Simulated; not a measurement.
# V2Os2, HSE06: a self-consistent calculation at fixed positions

Program: an electronic-structure code (development build), plane waves with its own PAW datasets. The cell is a crystal's, with a point defect. It was generated, and needn't be a real material.

## Input

Lengths are in Å, energies in eV and positions fractional. Keys for the starting density, mixing and convergence are left out.

```yaml
crystal:
  lattice:
    - [2.940867, -0.025384, -2.926828]
    - [-0.0159, 2.931005, 0.009484]
    - [2.933405, -0.006416, 2.919366]
  atoms:
    - { symbol: V, position: [0.003477, 0.501599, 0.494959], spin: 2.0 }
    - { symbol: Os, position: [0.504928, 0.556838, 0.99918], spin: 2.0 }
    - { symbol: Os, position: [0.991691, 0.994908, 0.975529], spin: 2.0 }
    - { symbol: V, position: [0.488129, 0.999441, 0.521864], spin: 2.0 }
kpoints:
  mp_grid: { grid: [4, 6, 4], shift: [0, 0, 0] }
magnetization:
  spin_polarized: true
scf:
  occupations: { method: gaussian, width: 0.0185 }
hamiltonian:
  pseudopotentials: { kind: paw }
  xc: hse06
basis:
  ecutwfc: 420
```

## Result

- Free energy: -28593.5995 eV per cell, -7148.3999 eV per atom (its zero depends on the PAW datasets)
- Energy extrapolated to zero smearing: -28593.5995 eV per cell
- Valence electrons: 58
- k-points at the start of the run: 52
- Spin: collinear
- Total spin moment of the cell: about 0.1 μB

Electrons near each atom are the smooth valence density's integral over a sphere (radii in Å: V 1.40, Os 1.40). The spheres may overlap, only waves up to 11 Å⁻¹ are summed, and the values aren't ionic charges. The spin moments are the program's own, from other spheres that don't overlap.

| Atom | Electrons | Spin moment, μB |
|---|---|---|
| V 1 | 12.91 | 1.19 |
| Os 2 | 15.52 | 0.15 |
| Os 3 | 15.52 | -0.15 |
| V 4 | 12.96 | -1.11 |

Long-wave Fourier components of the smooth valence density, as its integral over the cell times exp(-iG·r), in electrons:

| h k l | d, Å | Re | Im |
|---|---|---|---|
| 0 0 1 | 4.138 | 3.12 | 2.95 |
| 1 0 1 | 2.937 | -0.20 | 1.47 |
| 0 1 0 | 2.931 | 0.56 | 3.55 |
| 1 0 -1 | 2.923 | -0.21 | 1.62 |
| 1 -1 0 | 2.408 | -0.33 | 1.98 |
| 0 1 -1 | 2.395 | 0.47 | 0.37 |
| 0 1 1 | 2.388 | 0.37 | 4.74 |
| 1 1 0 | 2.380 | -0.54 | -2.35 |
| 1 -1 1 | 2.086 | 22.4 | 2.44 |
| 1 -1 -1 | 2.076 | 22.1 | 1.95 |
| 2 0 0 | 2.074 | 22.4 | 0.85 |
| 0 0 2 | 2.069 | 22.0 | 0.42 |
| 1 1 1 | 2.063 | 21.9 | -1.09 |
| 1 1 -1 | 2.063 | 21.8 | -1.53 |

This state isn't known to be the ground state.
